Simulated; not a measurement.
# Mg4F8, a composed functional: a self-consistent calculation at fixed positions

Program: an electronic-structure code (development build), plane waves with its own PAW datasets. The cell is a known structure type with other elements put in, at an estimated volume, with no exact symmetry. It was generated, and needn't be a real material.

## Input

Lengths are in Å, energies in eV and positions fractional. Keys for the starting density, mixing and convergence are left out.

```yaml
crystal:
  lattice:
    - [4.7312984, 0.00423673, 1.0e-06]
    - [0.00423673, 4.73462263, 0.00235993]
    - [1.0e-06, 0.00235993, 4.73749261]
  atoms:
    - { symbol: Mg, position: [0.971758, 0.001906, 0.997041] }
    - { symbol: Mg, position: [0.5354, 0.002329, 0.510563] }
    - { symbol: Mg, position: [0.504185, 0.501962, 0.054283] }
    - { symbol: Mg, position: [0.036013, 0.526479, 0.492617] }
    - { symbol: F, position: [0.373114, 0.33956, 0.367991] }
    - { symbol: F, position: [0.140086, 0.645101, 0.837328] }
    - { symbol: F, position: [0.899975, 0.13747, 0.682563] }
    - { symbol: F, position: [0.630638, 0.826678, 0.155099] }
    - { symbol: F, position: [0.657499, 0.653197, 0.685331] }
    - { symbol: F, position: [0.834764, 0.337975, 0.150431] }
    - { symbol: F, position: [0.163838, 0.903402, 0.348229] }
    - { symbol: F, position: [0.373982, 0.144037, 0.821147] }
kpoints:
  mp_grid: { grid: [4, 4, 4], shift: [0.5, 0.0, 0.0] }
magnetization:
  spin_polarized: false
scf:
  occupations: { method: fermi_dirac }
  lower_state_search: "off"
hamiltonian:
  pseudopotentials: { kind: paw }
  xc: { exchange: r2scan, correlation: pbe }
basis:
  ecutwfc: 500
```

## Result

- Free energy: -14202.9309 eV per cell, -1183.5776 eV per atom (its zero depends on the PAW datasets)
- Energy extrapolated to zero smearing: -14202.9309 eV per cell
- Valence electrons: 96
- k-points at the start of the run: 32
- Spin: not polarised

Electrons near each atom are the smooth valence density's integral over a sphere (radii in Å: Mg 1.40, F 0.96). The spheres may overlap, only waves up to 11 Å⁻¹ are summed, and the values aren't ionic charges.

| Atom | Electrons |
|---|---|
| Mg 1 | 10.95 |
| Mg 2 | 10.60 |
| Mg 3 | 11.08 |
| Mg 4 | 10.03 |
| F 5 | 6.91 |
| F 6 | 6.87 |
| F 7 | 6.92 |
| F 8 | 6.92 |
| F 9 | 6.85 |
| F 10 | 6.89 |
| F 11 | 6.86 |
| F 12 | 6.87 |

Long-wave Fourier components of the smooth valence density, as its integral over the cell times exp(-iG·r), in electrons:

| h k l | d, Å | Re | Im |
|---|---|---|---|
| 0 0 1 | 4.737 | -0.15 | 0.26 |
| 0 1 0 | 4.735 | 2.16 | 0.09 |
| 1 0 0 | 4.731 | -1.24 | 1.39 |
| 0 1 1 | 3.351 | -1.88 | 3.33 |
| 1 1 0 | 3.350 | 0.74 | 1.63 |
| 1 0 -1 | 3.348 | 0.05 | 1.00 |
| 1 0 1 | 3.348 | 0.61 | 9.24 |
| 0 1 -1 | 3.347 | -0.46 | -2.07 |
| 1 -1 0 | 3.344 | 2.70 | 1.25 |
| 1 1 1 | 2.736 | 17.3 | -7.70 |
| 1 1 -1 | 2.734 | 22.0 | 0.30 |
| 1 -1 -1 | 2.733 | 17.5 | 3.15 |
| 1 -1 1 | 2.731 | 15.4 | -0.30 |
| 0 0 2 | 2.369 | 7.01 | -2.87 |

This state isn't known to be the ground state.
